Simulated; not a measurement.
# Pd4, a composed functional: a self-consistent calculation at fixed positions

Program: an electronic-structure code (development build), plane waves with its own PAW datasets. The cell is strained, with displaced atoms. It was generated, and needn't be a real material.

## Input

Lengths are in Å, energies in eV and positions fractional. Keys for the starting density, mixing and convergence are left out.

```yaml
crystal:
  lattice:
    - [-1.932251, -0.028298, 2.003651]
    - [1.843595, -3.944798, 1.971592]
    - [1.931921, 3.976528, 1.946724]
  atoms:
    - { symbol: Pd, position: [0.960329, 0.028033, 0.968599] }
    - { symbol: Pd, position: [0.894687, 0.474717, 0.432791] }
    - { symbol: Pd, position: [0.435393, 0.99581, 0.490617] }
    - { symbol: Pd, position: [0.485007, 0.480318, 0.936208] }
kpoints:
  mp_grid: { grid: [6, 4, 4], shift: [0.0, 0.5, 0.5] }
magnetization:
  spin_polarized: false
scf:
  occupations: { method: gaussian, width: 0.0224 }
  lower_state_search: "off"
hamiltonian:
  pseudopotentials: { kind: paw }
  xc: { exchange: { slater: 0.62, pbe: 0.38 }, correlation: vwn5 }
basis:
  ecutwfc: 420
```

## Result

- Free energy: -27653.2064 eV per cell, -6913.3016 eV per atom (its zero depends on the PAW datasets)
- Energy extrapolated to zero smearing: -27653.2045 eV per cell
- Valence electrons: 72
- k-points at the start of the run: 48
- Spin: not polarised

Electrons near each atom are the smooth valence density's integral over a sphere (radii in Å: Pd 1.40). The spheres may overlap, only waves up to 11 Å⁻¹ are summed, and the values aren't ionic charges.

| Atom | Electrons |
|---|---|
| Pd 1 | 17.43 |
| Pd 2 | 17.39 |
| Pd 3 | 17.39 |
| Pd 4 | 17.41 |

Long-wave Fourier components of the smooth valence density, as its integral over the cell times exp(-iG·r), in electrons:

| h k l | d, Å | Re | Im |
|---|---|---|---|
| 0 0 1 | 4.508 | -0.14 | 1.72 |
| 0 1 0 | 4.458 | 0.07 | -6.29 |
| 0 1 -1 | 3.960 | -0.91 | -4.42 |
| 1 0 0 | 2.781 | -1.71 | 4.06 |
| 0 1 1 | 2.719 | -0.28 | -0.17 |
| 1 1 0 | 2.405 | 3.61 | -8.11 |
| 1 0 1 | 2.387 | 4.20 | -4.48 |
| 0 1 -2 | 2.386 | 2.65 | 5.87 |
| 0 2 -1 | 2.364 | -1.43 | -5.22 |
| 1 0 -1 | 2.347 | 0.13 | 4.21 |
| 1 -1 0 | 2.317 | 0.94 | -4.24 |
| 1 1 -1 | 2.298 | 34.1 | 3.98 |
| 1 -1 1 | 2.254 | 28.3 | 18.9 |
| 0 0 2 | 2.254 | 28.5 | 17.2 |

This state isn't known to be the ground state.
